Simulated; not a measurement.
# Tm2Ge4, PBE: a self-consistent calculation at fixed positions

Program: an electronic-structure code (development build), plane waves with its own PAW datasets. The cell matches entry 4001134 of the Crystallography Open Database, at 1.026 times its volume per atom.

## Input

Lengths are in Å, energies in eV and positions fractional. Keys for the starting density, mixing and convergence are left out.

```yaml
crystal:
  lattice:
    - [2.01537381, 7.92585964, 0.0]
    - [2.01537381, -7.92585964, 0.0]
    - [0.0, 0.0, -3.89299428]
  atoms:
    - { symbol: Tm, position: [0.10358, 0.89642, 0.75], spin: 2.0 }
    - { symbol: Tm, position: [0.89642, 0.10358, 0.25], spin: -2.0 }
    - { symbol: Ge, position: [0.7473, 0.2527, 0.75] }
    - { symbol: Ge, position: [0.2527, 0.7473, 0.25] }
    - { symbol: Ge, position: [0.44727, 0.55273, 0.75] }
    - { symbol: Ge, position: [0.55273, 0.44727, 0.25] }
kpoints:
  mp_grid: { grid: [5, 5, 5], shift: [0.5, 0.5, 0.5] }
magnetization:
  spin_polarized: true
scf:
  occupations: { method: fermi_dirac }
hamiltonian:
  pseudopotentials: { kind: paw }
  xc: pbe
basis:
  ecutwfc: 420
```

## Result

- Free energy: -43006.0478 eV per cell, -7167.6746 eV per atom (its zero depends on the PAW datasets)
- Energy extrapolated to zero smearing: -43005.8163 eV per cell
- Valence electrons: 102
- k-points at the start of the run: 63 (the crystal's symmetry wasn't imposed)
- Spin: collinear
- Total spin moment of the cell: about 0.0 μB

Electrons near each atom are the smooth valence density's integral over a sphere (radii in Å: Tm 1.40, Ge 1.40). The spheres may overlap, only waves up to 11 Å⁻¹ are summed, and the values aren't ionic charges. The spin moments are the program's own, from other spheres that don't overlap.

| Atom | Electrons | Spin moment, μB |
|---|---|---|
| Tm 1 | 20.89 | 1.46 |
| Tm 2 | 20.89 | -1.46 |
| Ge 3 | 12.82 | 0.00 |
| Ge 4 | 12.82 | 0.00 |
| Ge 5 | 13.08 | 0.00 |
| Ge 6 | 13.08 | 0.00 |

Long-wave Fourier components of the smooth valence density, as its integral over the cell times exp(-iG·r), in electrons:

| h k l | d, Å | Re | Im |
|---|---|---|---|
| 1 -1 0 | 7.926 | 5.90 | 0.00 |
| 2 -2 0 | 3.963 | -3.58 | 0.00 |
| 0 1 0 | 3.906 | 7.30 | 0.00 |
| 1 0 0 | 3.906 | 7.30 | 0.00 |
| 1 -1 1 | 3.494 | 20.6 | 0.00 |
| 1 -1 -1 | 3.494 | -20.6 | 0.00 |
| 1 -2 0 | 3.205 | -22.0 | 0.00 |
| 2 -1 0 | 3.205 | -22.0 | 0.00 |
| 2 -2 1 | 2.777 | -3.86 | 0.00 |
| 2 -2 -1 | 2.777 | 3.87 | 0.00 |
| 0 1 1 | 2.757 | -5.68 | 0.00 |
| 0 1 -1 | 2.757 | 5.67 | 0.00 |
| 1 0 1 | 2.757 | 5.67 | 0.00 |
| 1 0 -1 | 2.757 | -5.68 | 0.00 |

This state isn't known to be the ground state. An open f shell has many self-consistent states, and a run often ends in a higher one.
